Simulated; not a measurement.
# Ag6Si2O8, a composed functional: a self-consistent calculation at fixed positions

Program: an electronic-structure code (development build), plane waves with its own PAW datasets. The cell is disordered. It was generated, and needn't be a real material.

## Input

Lengths are in Å, energies in eV and positions fractional. Keys for the starting density, mixing and convergence are left out.

```yaml
crystal:
  lattice:
    - [5.773205, -1.107504, -1.500144]
    - [-0.034053, 5.773718, -4.528955]
    - [-0.392961, 1.837941, 5.922883]
  atoms:
    - { symbol: Ag, position: [0.392672, 0.183204, 0.76993] }
    - { symbol: Ag, position: [0.80601, 0.270674, 0.249537] }
    - { symbol: Ag, position: [0.915518, 0.692529, 0.116842] }
    - { symbol: Ag, position: [0.218423, 0.107886, 0.124784] }
    - { symbol: Ag, position: [0.431921, 0.605034, 0.117937] }
    - { symbol: Ag, position: [0.301433, 0.744726, 0.611229] }
    - { symbol: Si, position: [0.850431, 0.298644, 0.833349] }
    - { symbol: Si, position: [0.923244, 0.020272, 0.503722] }
    - { symbol: O, position: [0.153741, 0.449003, 0.229086] }
    - { symbol: O, position: [0.655315, 0.840836, 0.543168] }
    - { symbol: O, position: [0.822396, 0.627439, 0.437509] }
    - { symbol: O, position: [0.701583, 0.648853, 0.686554] }
    - { symbol: O, position: [0.97067, 0.845076, 0.742627] }
    - { symbol: O, position: [0.067106, 0.607607, 0.781982] }
    - { symbol: O, position: [0.380272, 0.927842, 0.383592] }
    - { symbol: O, position: [0.488424, 0.474207, 0.705402] }
kpoints:
  mp_grid: { grid: [3, 3, 4], shift: [0.0, 0.0, 0.0] }
magnetization:
  spin_polarized: false
scf:
  occupations: { method: cold, width: 0.0102 }
  lower_state_search: "off"
hamiltonian:
  pseudopotentials: { kind: paw }
  xc:
    exchange: { pbe: { weight: 1.0, kappa: 0.562, mu: 0.2175 } }
    correlation: pbe
basis:
  ecutwfc: 420
```

## Result

- Free energy: -51258.1249 eV per cell, -3203.6328 eV per atom (its zero depends on the PAW datasets)
- Energy extrapolated to zero smearing: -51258.1250 eV per cell
- Valence electrons: 170
- k-points at the start of the run: 19
- Spin: not polarised

Electrons near each atom are the smooth valence density's integral over a sphere (radii in Å: Ag 1.40, Si 1.40, O 0.95). The spheres may overlap, only waves up to 11 Å⁻¹ are summed, and the values aren't ionic charges.

| Atom | Electrons |
|---|---|
| Ag 1 | 17.92 |
| Ag 2 | 17.86 |
| Ag 3 | 17.92 |
| Ag 4 | 17.83 |
| Ag 5 | 17.83 |
| Ag 6 | 17.86 |
| Si 7 | 2.83 |
| Si 8 | 3.00 |
| O 9 | 5.40 |
| O 10 | 5.36 |
| O 11 | 5.34 |
| O 12 | 5.29 |
| O 13 | 5.37 |
| O 14 | 5.31 |
| O 15 | 5.39 |
| O 16 | 5.32 |

Long-wave Fourier components of the smooth valence density, as its integral over the cell times exp(-iG·r), in electrons:

| h k l | d, Å | Re | Im |
|---|---|---|---|
| 0 1 0 | 6.795 | -11.4 | 18.3 |
| 1 0 0 | 5.630 | -4.46 | -17.5 |
| 0 0 1 | 5.391 | 7.97 | -9.86 |
| 0 1 -1 | 5.311 | 2.49 | -21.0 |
| 1 0 -1 | 4.914 | -4.18 | 11.9 |
| 1 -1 0 | 4.660 | 1.70 | -19.7 |
| 1 1 -1 | 4.490 | 15.1 | 11.2 |
| 1 1 0 | 4.071 | -0.71 | -9.52 |
| 1 -1 -1 | 3.615 | 5.90 | -17.0 |
| 0 1 1 | 3.611 | -16.5 | -7.09 |
| 0 2 -1 | 3.539 | 10.0 | -21.4 |
| 1 -1 1 | 3.442 | 31.1 | -5.27 |
| 0 2 0 | 3.397 | -32.5 | -39.8 |
| 1 0 1 | 3.324 | 20.4 | -24.7 |

This state isn't known to be the ground state.
